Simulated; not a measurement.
# NiF4, a composed functional: a self-consistent calculation at fixed positions

Program: an electronic-structure code (development build), plane waves with its own PAW datasets. The system is an isolated atom, molecule or cluster in a periodic box.

## Input

Lengths are in Å, energies in eV and positions fractional. Keys for the starting density, mixing and convergence are left out.

```yaml
crystal:
  lattice:
    - [10.624223, 0.0, 0.0]
    - [0.0, 10.440985, 0.0]
    - [0.0, 0.0, 10.428808]
  atoms:
    - { symbol: Ni, position: [0.523713321, 0.493335917, 0.512816046], spin: 2 }
    - { symbol: F, position: [0.568639309, 0.6283164, 0.569565552] }
    - { symbol: F, position: [0.634726884, 0.465045239, 0.372117578] }
    - { symbol: F, position: [0.365273116, 0.484017939, 0.446608198] }
    - { symbol: F, position: [0.53862472, 0.3716836, 0.627882422] }
kpoints:
  mp_grid: { grid: [1, 1, 1], shift: [0.0, 0.0, 0.0] }
magnetization:
  spin_polarized: true
scf:
  occupations: { method: fermi_dirac }
hamiltonian:
  pseudopotentials: { kind: paw }
  xc: { exchange: rpbe, correlation: vwn5 }
basis:
  ecutwfc: 420
```

## Result

- Free energy: -9150.2557 eV per cell, -1830.0511 eV per atom (its zero depends on the PAW datasets)
- Energy extrapolated to zero smearing: -9150.1859 eV per cell
- Valence electrons: 46
- k-points at the start of the run: 1
- Spin: collinear
- Total spin moment of the cell: about 4.0 μB

Electrons near each atom are the smooth valence density's integral over a sphere (radii in Å: Ni 1.38, F 0.96). The spheres may overlap, only waves up to 11 Å⁻¹ are summed, and the values aren't ionic charges. The spin moments are the program's own, from other spheres that don't overlap.

| Atom | Electrons | Spin moment, μB |
|---|---|---|
| Ni 1 | 18.99 | 1.99 |
| F 2 | 6.74 | 0.37 |
| F 3 | 6.53 | 0.44 |
| F 4 | 6.57 | 0.40 |
| F 5 | 6.61 | 0.39 |

Long-wave Fourier components of the smooth valence density, as its integral over the cell times exp(-iG·r), in electrons:

| h k l | d, Å | Re | Im |
|---|---|---|---|
| 1 0 0 | 10.624 | -39.1 | 7.11 |
| 0 1 0 | 10.441 | -40.3 | -2.97 |
| 0 0 1 | 10.429 | -39.4 | 1.97 |
| 1 1 0 | 7.447 | 33.9 | -2.99 |
| 1 -1 0 | 7.447 | 34.2 | -7.90 |
| 1 0 1 | 7.442 | 33.2 | -8.81 |
| 1 0 -1 | 7.442 | 34.4 | -0.92 |
| 0 1 1 | 7.379 | 35.2 | 1.69 |
| 0 1 -1 | 7.379 | 34.7 | 0.99 |
| 1 1 1 | 6.060 | -30.0 | 3.59 |
| 1 1 -1 | 6.060 | -28.4 | 1.45 |
| 1 -1 1 | 6.060 | -29.8 | 6.94 |
| 1 -1 -1 | 6.060 | -31.1 | 2.28 |
| 2 0 0 | 5.312 | 23.4 | -12.6 |

This state isn't known to be the ground state.
